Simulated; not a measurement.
# Zn12Sc, r2SCAN: a self-consistent calculation at fixed positions

Program: an electronic-structure code (development build), plane waves with its own PAW datasets. The cell is a crystal's, with a point defect. It was generated, and needn't be a real material.

## Input

Lengths are in Å, energies in eV and positions fractional. Keys for the starting density, mixing and convergence are left out.

```yaml
crystal:
  lattice:
    - [0.036499, -0.037213, 5.114326]
    - [4.42876, -4.515032, 2.620363]
    - [4.424789, 4.54756, -2.557775]
  atoms:
    - { symbol: Zn, position: [0.511244, 0.989882, 0.53594] }
    - { symbol: Zn, position: [0.469068, 0.531169, 0.00914] }
    - { symbol: Zn, position: [0.03473, 0.990023, 0.505947] }
    - { symbol: Zn, position: [0.950097, 0.509109, 0.982325] }
    - { symbol: Zn, position: [0.052771, 0.002655, 0.998882] }
    - { symbol: Zn, position: [0.964012, 0.357469, 0.335321] }
    - { symbol: Zn, position: [0.287013, 0.667772, 0.33998] }
    - { symbol: Zn, position: [0.000988, 0.632224, 0.638627] }
    - { symbol: Zn, position: [0.632341, 0.366949, 0.647955] }
    - { symbol: Zn, position: [0.456517, 0.777149, 0.760432] }
    - { symbol: Zn, position: [0.297129, 0.20338, 0.79676] }
    - { symbol: Sc, position: [0.484975, 0.220117, 0.190704] }
    - { symbol: Zn, position: [0.736688, 0.776037, 0.194887] }
kpoints:
  mp_grid: { grid: [4, 3, 3], shift: [0.0, 0.0, 0.5] }
magnetization:
  spin_polarized: false
scf:
  occupations: { method: cold, width: 0.0495 }
  lower_state_search: "off"
hamiltonian:
  pseudopotentials: { kind: paw }
  xc: r2scan
basis:
  ecutwfc: 500
```

## Result

- Free energy: -42046.8007 eV per cell, -3234.3693 eV per atom (its zero depends on the PAW datasets)
- Energy extrapolated to zero smearing: -42046.8006 eV per cell
- Valence electrons: 155
- k-points at the start of the run: 19
- Spin: not polarised

Electrons near each atom are the smooth valence density's integral over a sphere (radii in Å: Zn 1.40, Sc 1.40). The spheres may overlap, only waves up to 11 Å⁻¹ are summed, and the values aren't ionic charges.

| Atom | Electrons |
|---|---|
| Zn 1 | 11.42 |
| Zn 2 | 11.56 |
| Zn 3 | 11.57 |
| Zn 4 | 11.61 |
| Zn 5 | 10.95 |
| Zn 6 | 11.27 |
| Zn 7 | 11.36 |
| Zn 8 | 11.22 |
| Zn 9 | 11.17 |
| Zn 10 | 11.52 |
| Zn 11 | 11.43 |
| Sc 12 | 9.65 |
| Zn 13 | 11.44 |

Long-wave Fourier components of the smooth valence density, as its integral over the cell times exp(-iG·r), in electrons:

| h k l | d, Å | Re | Im |
|---|---|---|---|
| 0 0 1 | 6.343 | -2.84 | 4.23 |
| 0 1 0 | 6.296 | -7.25 | 6.63 |
| 0 1 -1 | 4.512 | -15.1 | -4.33 |
| 1 1 -1 | 4.477 | -9.35 | -1.68 |
| 1 1 0 | 4.456 | -3.08 | -7.41 |
| 0 1 1 | 4.426 | -11.3 | 1.04 |
| 1 0 0 | 4.422 | -1.94 | -6.79 |
| 1 0 -1 | 4.401 | -9.62 | 7.55 |
| 1 2 -1 | 3.184 | 7.30 | -1.53 |
| 1 1 -2 | 3.176 | 3.10 | -5.58 |
| 0 0 2 | 3.172 | 3.18 | -8.85 |
| 1 2 0 | 3.162 | 1.34 | 0.00 |
| 1 0 1 | 3.156 | 5.47 | -8.54 |
| 1 1 1 | 3.154 | 4.02 | -5.34 |

This state isn't known to be the ground state.
